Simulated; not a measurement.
# Ga2LuO2, PBE: a self-consistent calculation at fixed positions

Program: an electronic-structure code (development build), plane waves with its own PAW datasets. The cell is a known structure type with other elements put in, at an estimated volume. It was generated, and needn't be a real material.

## Input

Lengths are in Å, energies in eV and positions fractional. Keys for the starting density, mixing and convergence are left out.

```yaml
crystal:
  lattice:
    - [3.931072, 0.0, 0.0]
    - [-1.965536, 3.404412, 0.0]
    - [0.0, 0.0, 6.250971]
  atoms:
    - { symbol: Ga, position: [0.3333, 0.6667, 0.6415] }
    - { symbol: Ga, position: [0.6667, 0.3333, 0.3585] }
    - { symbol: Lu, position: [0.0, 0.0, 0.0] }
    - { symbol: O, position: [0.3333, 0.6667, 0.25137] }
    - { symbol: O, position: [0.6667, 0.3333, 0.74863] }
kpoints:
  mp_grid: { grid: [5, 5, 3], shift: [0.0, 0.0, 0.5] }
magnetization:
  spin_polarized: false
scf:
  occupations: { method: fermi_dirac }
  lower_state_search: "off"
hamiltonian:
  pseudopotentials: { kind: paw }
  xc: pbe
basis:
  ecutwfc: 420
```

## Result

- Free energy: -23432.2567 eV per cell, -4686.4513 eV per atom (its zero depends on the PAW datasets)
- Energy extrapolated to zero smearing: -23432.2038 eV per cell
- Valence electrons: 63
- k-points at the start of the run: 24
- Spin: not polarised

Electrons near each atom are the smooth valence density's integral over a sphere (radii in Å: Ga 1.40, Lu 1.40, O 0.95). The spheres may overlap, only waves up to 11 Å⁻¹ are summed, and the values aren't ionic charges.

| Atom | Electrons |
|---|---|
| Ga 1 | 11.79 |
| Ga 2 | 11.79 |
| Lu 3 | 22.63 |
| O 4 | 5.49 |
| O 5 | 5.49 |

Long-wave Fourier components of the smooth valence density, as its integral over the cell times exp(-iG·r), in electrons:

| h k l | d, Å | Re | Im |
|---|---|---|---|
| 0 0 1 | 6.251 | 7.52 | 0.00 |
| 0 1 0 | 3.404 | 3.80 | 0.00 |
| 1 0 0 | 3.404 | 3.80 | 0.00 |
| 1 -1 0 | 3.404 | 3.79 | 0.00 |
| 0 0 2 | 3.126 | 4.50 | 0.00 |
| 0 1 1 | 2.990 | 18.3 | 0.00 |
| 0 1 -1 | 2.990 | 27.3 | 0.00 |
| 1 0 1 | 2.990 | 27.3 | 0.00 |
| 1 0 -1 | 2.990 | 18.3 | 0.00 |
| 1 -1 1 | 2.990 | 18.3 | 0.00 |
| 1 -1 -1 | 2.990 | 27.3 | 0.00 |
| 0 1 2 | 2.302 | 32.4 | 0.00 |
| 0 1 -2 | 2.302 | 6.58 | 0.00 |
| 1 0 2 | 2.302 | 6.58 | 0.00 |

This state isn't known to be the ground state.
